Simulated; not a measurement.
# Lu, PBE: a self-consistent calculation at fixed positions

Program: an electronic-structure code (development build), plane waves with its own PAW datasets. The cell is a known structure type with other elements put in, then strained and with its atoms displaced. It was generated, and needn't be a real material.

## Input

Lengths are in Å, energies in eV and positions fractional. Keys for the starting density, mixing and convergence are left out.

```yaml
crystal:
  lattice:
    - [-2.258268, 2.234411, 2.202238]
    - [2.270766, -2.242, 2.222325]
    - [2.224319, 2.208051, -2.209827]
  atoms:
    - { symbol: Lu, position: [0.08881, 0.139351, 0.163049] }
kpoints:
  mp_grid: { grid: [6, 6, 6], shift: [0.0, 0.0, 0.0] }
magnetization:
  spin_polarized: false
scf:
  occupations: { method: fermi_dirac }
  lower_state_search: "off"
hamiltonian:
  pseudopotentials: { kind: paw }
  xc: pbe
basis:
  ecutwfc: 420
```

## Result

- Free energy: -14731.7872 eV per cell, -14731.7872 eV per atom (its zero depends on the PAW datasets)
- Energy extrapolated to zero smearing: -14731.7491 eV per cell
- Valence electrons: 25
- k-points at the start of the run: 112
- Spin: not polarised

Electrons near each atom are the smooth valence density's integral over a sphere (radii in Å: Lu 1.40). The spheres may overlap, only waves up to 11 Å⁻¹ are summed, and the values aren't ionic charges.

| Atom | Electrons |
|---|---|
| Lu 1 | 22.55 |

Long-wave Fourier components of the smooth valence density, as its integral over the cell times exp(-iG·r), in electrons:

| h k l | d, Å | Re | Im |
|---|---|---|---|
| 1 -1 0 | 3.184 | 16.7 | 5.49 |
| 0 1 0 | 3.162 | 11.2 | -13.5 |
| 1 0 -1 | 3.144 | 15.6 | 7.85 |
| 0 1 -1 | 3.140 | 17.3 | 2.59 |
| 0 0 1 | 3.136 | 9.06 | -14.9 |
| 1 0 0 | 3.130 | 14.8 | -9.23 |
| 1 -1 -1 | 2.247 | 3.20 | 13.8 |
| 1 -1 1 | 2.221 | 10.6 | -9.08 |
| 1 1 -1 | 2.212 | 12.8 | -5.55 |
| 1 -2 0 | 1.840 | 4.25 | 10.7 |
| 2 -1 -1 | 1.831 | 8.12 | 8.09 |
| 1 -2 1 | 1.829 | 11.3 | 1.92 |
| 0 2 -1 | 1.822 | 8.51 | -7.56 |
| 2 -1 0 | 1.821 | 11.1 | -2.71 |

This state isn't known to be the ground state.
